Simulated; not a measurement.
# CsHgF3, HSE06 with spin-orbit coupling: a self-consistent calculation at fixed positions

Program: an electronic-structure code (development build), plane waves with its own PAW datasets. The cell is a known structure type with other elements put in, at an estimated volume. It was generated, and needn't be a real material.

## Input

Lengths are in Å, energies in eV and positions fractional. Keys for the starting density, mixing and convergence are left out.

```yaml
crystal:
  lattice:
    - [4.518538, 0.0, 0.0]
    - [0.0, 4.518538, 0.0]
    - [0.0, 0.0, 4.518538]
  atoms:
    - { symbol: Cs, position: [0.0, 0.0, 0.0] }
    - { symbol: Hg, position: [0.5, 0.5, 0.5] }
    - { symbol: F, position: [0.0, 0.5, 0.5] }
    - { symbol: F, position: [0.5, 0.0, 0.5] }
    - { symbol: F, position: [0.5, 0.5, 0.0] }
kpoints:
  mp_grid: { grid: [2, 2, 2], shift: [0, 0, 0] }
magnetization:
  noncollinear: true
  spin_orbit: true
scf:
  occupations: { method: fermi_dirac }
hamiltonian:
  pseudopotentials: { kind: paw_fr }
  xc: hse06
basis:
  ecutwfc: 420
```

## Result

The hybrid ran on the mesh above. Its free energy and density were then corrected to a 4×4×4 mesh, by adding the change that a PBE run showed between the two meshes.

- Free energy: -21931.9280 eV per cell, -4386.3856 eV per atom (its zero depends on the PAW datasets)
- Valence electrons: 50
- k-points at the start of the run: 4
- Spin: spinor wavefunctions, with every site's spin moment under 0.01 μB

Electrons near each atom are the smooth valence density's integral over a sphere (radii in Å: Cs 1.40, Hg 1.40, F 0.96). The spheres may overlap, only waves up to 11 Å⁻¹ are summed, and the values aren't ionic charges.

| Atom | Electrons |
|---|---|
| Cs 1 | 6.69 |
| Hg 2 | 18.43 |
| F 3 | 6.72 |
| F 4 | 6.72 |
| F 5 | 6.72 |

Long-wave Fourier components of the smooth valence density, as its integral over the cell times exp(-iG·r), in electrons:

| h k l | d, Å | Re | Im |
|---|---|---|---|
| 0 0 1 | 4.519 | -16.9 | 0.00 |
| 0 1 0 | 4.519 | -16.9 | 0.00 |
| 1 0 0 | 4.519 | -16.9 | 0.00 |
| 0 1 1 | 3.195 | 10.7 | 0.00 |
| 0 1 -1 | 3.195 | 10.7 | 0.00 |
| 1 0 1 | 3.195 | 10.7 | 0.00 |
| 1 0 -1 | 3.195 | 10.7 | 0.00 |
| 1 1 0 | 3.195 | 10.7 | 0.00 |
| 1 -1 0 | 3.195 | 10.7 | 0.00 |
| 1 1 1 | 2.609 | 6.34 | 0.00 |
| 1 1 -1 | 2.609 | 6.34 | 0.00 |
| 1 -1 1 | 2.609 | 6.34 | 0.00 |
| 1 -1 -1 | 2.609 | 6.34 | 0.00 |
| 0 0 2 | 2.259 | 24.2 | 0.00 |

This state isn't known to be the ground state.
